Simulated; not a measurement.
# Sc6Os2P8, a composed functional +U: a self-consistent calculation at fixed positions

Program: an electronic-structure code (development build), plane waves with its own PAW datasets. The cell is a known structure type with other elements put in, at an estimated volume. It was generated, and needn't be a real material.

## Input

Lengths are in Å, energies in eV and positions fractional. Keys for the starting density, mixing and convergence are left out.

```yaml
crystal:
  lattice:
    - [0.0, 4.96218, 0.0]
    - [7.077213, -2.48109, 0.0]
    - [1.913209, 0.0, -7.106495]
  atoms:
    - { symbol: Sc, position: [0.5, 0.0, 0.0] }
    - { symbol: Sc, position: [0.5, 0.0, 0.5] }
    - { symbol: Sc, position: [0.18996, 0.37992, 0.9041] }
    - { symbol: Sc, position: [0.81004, 0.62008, 0.0959] }
    - { symbol: Sc, position: [0.19208, 0.38416, 0.4024] }
    - { symbol: Sc, position: [0.80792, 0.61584, 0.5976] }
    - { symbol: Os, position: [0.99968, 0.99936, 0.7379] }
    - { symbol: Os, position: [0.00032, 0.00064, 0.2621] }
    - { symbol: P, position: [0.7906, 0.2568, 0.685] }
    - { symbol: P, position: [0.5338, 0.7432, 0.315] }
    - { symbol: P, position: [0.2094, 0.7432, 0.315] }
    - { symbol: P, position: [0.4662, 0.2568, 0.685] }
    - { symbol: P, position: [0.5326, 0.7414, 0.814] }
    - { symbol: P, position: [0.7912, 0.2586, 0.186] }
    - { symbol: P, position: [0.4674, 0.2586, 0.186] }
    - { symbol: P, position: [0.2088, 0.7414, 0.814] }
kpoints:
  mp_grid: { grid: [4, 3, 3], shift: [0.5, 0.0, 0.0] }
magnetization:
  spin_polarized: false
scf:
  occupations: { method: methfessel_paxton, width: 0.0163 }
  lower_state_search: "off"
hamiltonian:
  pseudopotentials: { kind: paw }
  xc:
    exchange: { pbe: { weight: 1.0, kappa: 0.636, mu: 0.2509 } }
    correlation: pbesol
  hubbard: { projectors: atomic, sites: [{ species: Os, l: d, u_eff: 3.76 }] }
basis:
  ecutwfc: 420
```

## Result

- Free energy: -41829.2010 eV per cell, -2614.3251 eV per atom (its zero depends on the PAW datasets)
- Energy extrapolated to zero smearing: -41829.2010 eV per cell
- Valence electrons: 138
- k-points at the start of the run: 18
- Spin: not polarised

Electrons near each atom are the smooth valence density's integral over a sphere (radii in Å: Sc 1.40, Os 1.40, P 1.39). The spheres may overlap, only waves up to 11 Å⁻¹ are summed, and the values aren't ionic charges.

| Atom | Electrons |
|---|---|
| Sc 1 | 9.79 |
| Sc 2 | 9.84 |
| Sc 3 | 9.81 |
| Sc 4 | 9.81 |
| Sc 5 | 9.83 |
| Sc 6 | 9.83 |
| Os 7 | 15.09 |
| Os 8 | 15.09 |
| P 9 | 5.93 |
| P 10 | 5.93 |
| P 11 | 5.93 |
| P 12 | 5.93 |
| P 13 | 5.93 |
| P 14 | 5.93 |
| P 15 | 5.93 |
| P 16 | 5.93 |

Eigenvalues of the Hubbard occupation matrices (for one spin):

- Os 7 5d: 0.75 0.85 0.85 0.87 0.87
- Os 8 5d: 0.75 0.85 0.85 0.87 0.87

Long-wave Fourier components of the smooth valence density, as its integral over the cell times exp(-iG·r), in electrons:

| h k l | d, Å | Re | Im |
|---|---|---|---|
| 0 0 1 | 7.106 | -2.17 | 0.00 |
| 0 1 0 | 6.834 | 17.8 | 0.00 |
| 0 1 1 | 5.725 | -1.98 | 0.00 |
| 1 0 0 | 4.664 | 11.1 | 0.00 |
| 1 -1 0 | 4.664 | 11.1 | 0.00 |
| 0 1 -1 | 4.389 | -1.70 | 0.00 |
| 1 0 1 | 4.069 | -1.73 | 0.00 |
| 1 -1 -1 | 4.069 | -1.73 | 0.00 |
| 1 0 -1 | 3.750 | -1.29 | 0.00 |
| 1 -1 1 | 3.750 | -1.30 | 0.00 |
| 0 0 2 | 3.553 | -9.91 | 0.00 |
| 0 1 2 | 3.553 | -9.06 | 0.00 |
| 0 2 1 | 3.450 | -2.04 | 0.00 |
| 0 2 0 | 3.417 | 18.8 | 0.00 |

This state isn't known to be the ground state.
